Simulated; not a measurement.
# Y2Bi2O8, a composed functional: a self-consistent calculation at fixed positions

Program: an electronic-structure code (development build), plane waves with its own PAW datasets. The cell is a known structure type with other elements put in, at an estimated volume. It was generated, and needn't be a real material.

## Input

Lengths are in Å, energies in eV and positions fractional. Keys for the starting density, mixing and convergence are left out.

```yaml
crystal:
  lattice:
    - [-3.649484, 3.649484, 3.320554]
    - [3.649484, -3.649484, 3.320554]
    - [3.649484, 3.649484, -3.320554]
  atoms:
    - { symbol: "Y", position: [0.0, 0.0, 0.0] }
    - { symbol: "Y", position: [0.75, 0.25, 0.5] }
    - { symbol: Bi, position: [0.5, 0.5, 0.0] }
    - { symbol: Bi, position: [0.25, 0.75, 0.5] }
    - { symbol: O, position: [0.477, 0.301, 0.176] }
    - { symbol: O, position: [0.051, 0.375, 0.324] }
    - { symbol: O, position: [0.125, 0.301, 0.824] }
    - { symbol: O, position: [0.051, 0.727, 0.676] }
    - { symbol: O, position: [0.273, 0.949, 0.324] }
    - { symbol: O, position: [0.699, 0.523, 0.824] }
    - { symbol: O, position: [0.625, 0.949, 0.676] }
    - { symbol: O, position: [0.699, 0.875, 0.176] }
kpoints:
  mp_grid: { grid: [4, 4, 4], shift: [0.5, 0.5, 0.5] }
magnetization:
  spin_polarized: false
scf:
  occupations: { method: gaussian, width: 0.0219 }
  lower_state_search: "off"
hamiltonian:
  pseudopotentials: { kind: paw }
  xc: { exchange: r2scan, correlation: pbesol }
basis:
  ecutwfc: 500
```

## Result

- Free energy: -37145.6603 eV per cell, -3095.4717 eV per atom (its zero depends on the PAW datasets)
- Energy extrapolated to zero smearing: -37145.6603 eV per cell
- Valence electrons: 100
- k-points at the start of the run: 11
- Spin: not polarised

Electrons near each atom are the smooth valence density's integral over a sphere (radii in Å: Y 1.40, Bi 1.40, O 0.95). The spheres may overlap, only waves up to 11 Å⁻¹ are summed, and the values aren't ionic charges.

| Atom | Electrons |
|---|---|
| Y 1 | 8.78 |
| Y 2 | 8.78 |
| Bi 3 | 14.24 |
| Bi 4 | 14.24 |
| O 5 | 5.86 |
| O 6 | 5.86 |
| O 7 | 5.86 |
| O 8 | 5.86 |
| O 9 | 5.86 |
| O 10 | 5.86 |
| O 11 | 5.86 |
| O 12 | 5.86 |

Long-wave Fourier components of the smooth valence density, as its integral over the cell times exp(-iG·r), in electrons:

| h k l | d, Å | Re | Im |
|---|---|---|---|
| 0 1 0 | 4.912 | -2.53 | 2.53 |
| 0 1 -1 | 4.912 | -2.53 | -2.53 |
| 1 0 0 | 4.912 | -2.53 | -2.53 |
| 1 0 -1 | 4.912 | -2.53 | 2.53 |
| 1 -1 1 | 3.650 | 39.1 | 0.00 |
| 1 -1 -1 | 3.650 | 39.1 | 0.00 |
| 0 1 1 | 2.929 | -11.0 | -11.0 |
| 0 1 -2 | 2.929 | -11.0 | 11.0 |
| 1 0 1 | 2.929 | -11.0 | 11.0 |
| 1 0 -2 | 2.929 | -11.0 | -11.0 |
| 1 -2 0 | 2.929 | -11.0 | 11.0 |
| 1 -2 1 | 2.929 | -11.0 | -11.0 |
| 2 -1 0 | 2.929 | -11.0 | 11.0 |
| 2 -1 -1 | 2.929 | -11.0 | -11.0 |

This state isn't known to be the ground state.
